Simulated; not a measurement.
# H2Rh2, LDA +U: a self-consistent calculation at fixed positions

Program: an electronic-structure code (development build), plane waves with its own PAW datasets. The cell is a known structure type with other elements put in, at an estimated volume. It was generated, and needn't be a real material.

## Input

Lengths are in Å, energies in eV and positions fractional. Keys for the starting density, mixing and convergence are left out.

```yaml
crystal:
  lattice:
    - [3.22983101, 0.0, 0.0]
    - [-1.614915, 2.79711725, 0.0]
    - [0.0, 0.0, 4.14722375]
  atoms:
    - { symbol: H, position: [0.0, 0.0, 0.0] }
    - { symbol: H, position: [0.0, 0.0, 0.5] }
    - { symbol: Rh, position: [0.3333, 0.6667, 0.25] }
    - { symbol: Rh, position: [0.6666, 0.3333, 0.75] }
kpoints:
  mp_grid: { grid: [6, 6, 4], shift: [0.0, 0.0, 0.0] }
magnetization:
  spin_polarized: false
scf:
  occupations: { method: cold, width: 0.1768 }
  lower_state_search: "off"
hamiltonian:
  pseudopotentials: { kind: paw }
  xc: lda
  hubbard:
    projectors: all-electron-ortho-atomic
    sites: [{ species: Rh, l: d, u: 4.09, j: 0.98 }]
basis:
  ecutwfc: 420
```

## Result

- Free energy: -12583.1723 eV per cell, -3145.7931 eV per atom (its zero depends on the PAW datasets)
- Energy extrapolated to zero smearing: -12583.1812 eV per cell
- Valence electrons: 36
- k-points at the start of the run: 39
- Spin: not polarised

Electrons near each atom are the smooth valence density's integral over a sphere (radii in Å: H 0.66, Rh 1.40). The spheres may overlap, only waves up to 11 Å⁻¹ are summed, and the values aren't ionic charges.

| Atom | Electrons |
|---|---|
| H 1 | 0.54 |
| H 2 | 0.54 |
| Rh 3 | 16.19 |
| Rh 4 | 16.19 |

Eigenvalues of the Hubbard occupation matrices (for one spin):

- Rh 3 4d: 0.73 0.73 0.89 0.89 0.93
- Rh 4 4d: 0.73 0.73 0.89 0.89 0.93

Long-wave Fourier components of the smooth valence density, as its integral over the cell times exp(-iG·r), in electrons:

| h k l | d, Å | Re | Im |
|---|---|---|---|
| 0 1 0 | 2.797 | -8.99 | 0.00 |
| 1 0 0 | 2.797 | -8.99 | 0.00 |
| 1 -1 0 | 2.797 | -8.99 | 0.00 |
| 0 1 1 | 2.319 | 14.2 | 0.00 |
| 0 1 -1 | 2.319 | -14.2 | 0.00 |
| 1 0 1 | 2.319 | -14.2 | 0.00 |
| 1 0 -1 | 2.319 | 14.2 | 0.00 |
| 1 -1 1 | 2.319 | 14.2 | 0.00 |
| 1 -1 -1 | 2.319 | -14.2 | 0.00 |
| 0 0 2 | 2.074 | -13.5 | 0.00 |
| 0 1 2 | 1.666 | 5.30 | 0.00 |
| 0 1 -2 | 1.666 | 5.30 | 0.00 |
| 1 0 2 | 1.666 | 5.30 | 0.00 |
| 1 0 -2 | 1.666 | 5.30 | 0.00 |

This state isn't known to be the ground state.
